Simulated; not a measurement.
# Os2Th, PBE: a self-consistent calculation at fixed positions

Program: an electronic-structure code (development build), plane waves with its own PAW datasets. The cell is a known structure type with other elements put in, at an estimated volume. It was generated, and needn't be a real material.

## Input

Lengths are in Å, energies in eV and positions fractional. Keys for the starting density, mixing and convergence are left out.

```yaml
crystal:
  lattice:
    - [0.0, 4.14652, 0.0]
    - [4.14652, 0.0, 0.0]
    - [2.07326, 2.07326, -5.041955]
  atoms:
    - { symbol: Os, position: [0.75, 0.25, 0.5] }
    - { symbol: Os, position: [0.25, 0.75, 0.5] }
    - { symbol: Th, position: [0.0, 0.0, 0.0] }
kpoints:
  mp_grid: { grid: [5, 5, 4], shift: [0.0, 0.0, 0.0] }
magnetization:
  spin_polarized: false
scf:
  occupations: { method: fermi_dirac }
  lower_state_search: "off"
hamiltonian:
  pseudopotentials: { kind: paw }
  xc: pbe
basis:
  ecutwfc: 420
```

## Result

- Free energy: -35999.6332 eV per cell, -11999.8777 eV per atom (its zero depends on the PAW datasets)
- Energy extrapolated to zero smearing: -35999.5281 eV per cell
- Valence electrons: 44
- k-points at the start of the run: 33
- Spin: not polarised

Electrons near each atom are the smooth valence density's integral over a sphere (radii in Å: Os 1.40, Th 1.40). The spheres may overlap, only waves up to 11 Å⁻¹ are summed, and the values aren't ionic charges.

| Atom | Electrons |
|---|---|
| Os 1 | 14.46 |
| Os 2 | 14.46 |
| Th 3 | 8.43 |

Long-wave Fourier components of the smooth valence density, as its integral over the cell times exp(-iG·r), in electrons:

| h k l | d, Å | Re | Im |
|---|---|---|---|
| 0 0 1 | 5.042 | -18.3 | 0.00 |
| 0 1 0 | 3.835 | 5.71 | 0.00 |
| 0 1 1 | 3.835 | 5.71 | 0.00 |
| 1 0 0 | 3.835 | 5.71 | 0.00 |
| 1 0 1 | 3.835 | 5.71 | 0.00 |
| 1 1 1 | 2.932 | -13.9 | 0.00 |
| 1 -1 0 | 2.932 | -13.9 | 0.00 |
| 0 1 2 | 2.611 | 2.71 | 0.00 |
| 0 1 -1 | 2.611 | 2.71 | 0.00 |
| 1 0 2 | 2.611 | 2.71 | 0.00 |
| 1 0 -1 | 2.611 | 2.71 | 0.00 |
| 1 1 0 | 2.535 | 17.4 | 0.00 |
| 1 1 2 | 2.535 | 17.4 | 0.00 |
| 1 -1 1 | 2.535 | 17.4 | 0.00 |

This state isn't known to be the ground state.
